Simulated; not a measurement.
# Bi2P2C8, PBE: a self-consistent calculation at fixed positions

Program: an electronic-structure code (development build), plane waves with its own PAW datasets. The cell is a known structure type with other elements put in, then strained and with its atoms displaced. It was generated, and needn't be a real material.

## Input

Lengths are in Å, energies in eV and positions fractional. Keys for the starting density, mixing and convergence are left out.

```yaml
crystal:
  lattice:
    - [0.039863, 5.081977, -0.016706]
    - [5.086438, 0.039863, -0.039178]
    - [2.608267, 2.580159, -5.873438]
  atoms:
    - { symbol: Bi, position: [0.501631, 0.489046, 0.005586] }
    - { symbol: Bi, position: [0.25622, 0.751141, 0.497071] }
    - { symbol: P, position: [0.998431, 0.996418, 0.999079] }
    - { symbol: P, position: [0.748312, 0.251491, 0.50131] }
    - { symbol: C, position: [0.229364, 0.291994, 0.848026] }
    - { symbol: C, position: [0.046861, 0.192873, 0.331611] }
    - { symbol: C, position: [0.93378, 0.865325, 0.838168] }
    - { symbol: C, position: [0.616412, 0.480215, 0.337886] }
    - { symbol: C, position: [0.525674, 0.967414, 0.656425] }
    - { symbol: C, position: [0.701638, 0.074122, 0.164571] }
    - { symbol: C, position: [0.816059, 0.387504, 0.65796] }
    - { symbol: C, position: [0.144208, 0.777955, 0.153871] }
kpoints:
  mp_grid: { grid: [4, 4, 3], shift: [0.0, 0.5, 0.5] }
magnetization:
  spin_polarized: false
scf:
  occupations: { method: fermi_dirac }
  lower_state_search: "off"
hamiltonian:
  pseudopotentials: { kind: paw }
  xc: pbe
basis:
  ecutwfc: 420
```

## Result

- Free energy: -28281.6510 eV per cell, -2356.8043 eV per atom (its zero depends on the PAW datasets)
- Energy extrapolated to zero smearing: -28281.5750 eV per cell
- Valence electrons: 72
- k-points at the start of the run: 24
- Spin: not polarised

Electrons near each atom are the smooth valence density's integral over a sphere (radii in Å: Bi 1.40, P 1.39, C 1.06). The spheres may overlap, only waves up to 11 Å⁻¹ are summed, and the values aren't ionic charges.

| Atom | Electrons |
|---|---|
| Bi 1 | 12.74 |
| Bi 2 | 12.70 |
| P 3 | 7.41 |
| P 4 | 7.62 |
| C 5 | 3.74 |
| C 6 | 3.74 |
| C 7 | 3.74 |
| C 8 | 3.78 |
| C 9 | 3.82 |
| C 10 | 3.74 |
| C 11 | 3.74 |
| C 12 | 3.77 |

Long-wave Fourier components of the smooth valence density, as its integral over the cell times exp(-iG·r), in electrons:

| h k l | d, Å | Re | Im |
|---|---|---|---|
| 0 0 1 | 5.845 | 0.21 | -0.83 |
| 0 1 1 | 4.690 | -4.49 | -4.67 |
| 1 0 1 | 4.671 | -4.26 | 4.68 |
| 1 0 0 | 4.649 | -5.18 | -4.41 |
| 0 1 0 | 4.637 | -4.44 | 3.40 |
| 1 1 1 | 3.623 | -0.26 | 0.35 |
| 1 -1 0 | 3.567 | -0.32 | -0.78 |
| 0 1 2 | 3.116 | -4.63 | 4.23 |
| 1 0 2 | 3.102 | -4.15 | -3.75 |
| 1 1 2 | 3.101 | 21.0 | -0.37 |
| 1 0 -1 | 3.083 | -3.37 | 3.36 |
| 0 1 -1 | 3.070 | -4.05 | -5.07 |
| 1 1 0 | 3.058 | 20.9 | 0.09 |
| 1 -1 -1 | 3.053 | 20.7 | -0.87 |

This state isn't known to be the ground state.
